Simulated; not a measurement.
# Si2Mn2Dy, r2SCAN: a self-consistent calculation at fixed positions

Program: an electronic-structure code (development build), plane waves with its own PAW datasets. The cell is a known structure type with other elements put in, then strained and with its atoms displaced. It was generated, and needn't be a real material.

## Input

Lengths are in Å, energies in eV and positions fractional. Keys for the starting density, mixing and convergence are left out.

```yaml
crystal:
  lattice:
    - [-0.098026, 3.888072, -0.079166]
    - [3.857449, -0.098026, -0.007113]
    - [1.88919, 2.000507, -5.142026]
  atoms:
    - { symbol: Si, position: [0.498572, 0.446314, 0.210623] }
    - { symbol: Si, position: [0.729894, 0.64153, 0.707784] }
    - { symbol: Mn, position: [0.730431, 0.27041, 0.504626] }
    - { symbol: Mn, position: [0.251533, 0.753699, 0.490163] }
    - { symbol: Dy, position: [0.002999, 0.018129, 0.014421] }
kpoints:
  mp_grid: { grid: [5, 5, 4], shift: [0.0, 0.5, 0.0] }
magnetization:
  spin_polarized: false
scf:
  occupations: { method: fermi_dirac, width: 0.01 }
  lower_state_search: standard
hamiltonian:
  pseudopotentials: { kind: paw }
  xc: r2scan
basis:
  ecutwfc: 500
```

## Result

- Free energy: -19698.2587 eV per cell, -3939.6517 eV per atom (its zero depends on the PAW datasets)
- Energy extrapolated to zero smearing: -19698.2551 eV per cell
- Valence electrons: 58
- k-points at the start of the run: 51
- Spin: not polarised

Electrons near each atom are the smooth valence density's integral over a sphere (radii in Å: Si 1.40, Mn 1.40, Dy 1.40). The spheres may overlap, only waves up to 11 Å⁻¹ are summed, and the values aren't ionic charges.

| Atom | Electrons |
|---|---|
| Si 1 | 3.95 |
| Si 2 | 4.55 |
| Mn 3 | 15.10 |
| Mn 4 | 15.17 |
| Dy 5 | 17.96 |

Long-wave Fourier components of the smooth valence density, as the integral over the cell of the density times exp(-iG·r), in electrons:

| h k l | d, Å | Re | Im |
|---|---|---|---|
| 0 0 1 | 5.096 | -9.76 | -1.94 |
| 1 0 1 | 3.678 | 12.7 | -0.44 |
| 0 1 1 | 3.611 | 14.3 | -3.00 |
| 0 1 0 | 3.598 | 10.2 | -0.73 |
| 1 0 0 | 3.579 | 10.8 | 1.37 |
| 1 -1 0 | 2.807 | -6.15 | -2.36 |
| 1 1 1 | 2.668 | -7.08 | -3.56 |
| 1 0 2 | 2.610 | 12.6 | -2.48 |
| 0 1 2 | 2.555 | 8.98 | -2.81 |
| 0 0 2 | 2.548 | 28.2 | -2.09 |
| 0 1 -1 | 2.542 | 11.8 | -0.66 |
| 1 0 -1 | 2.506 | 13.2 | 0.12 |
| 1 -1 1 | 2.486 | 28.9 | 2.79 |
| 1 -1 -1 | 2.432 | 27.8 | 4.15 |

This state isn't known to be the ground state. Spin polarisation was switched off, and a magnetic state may lie much lower.
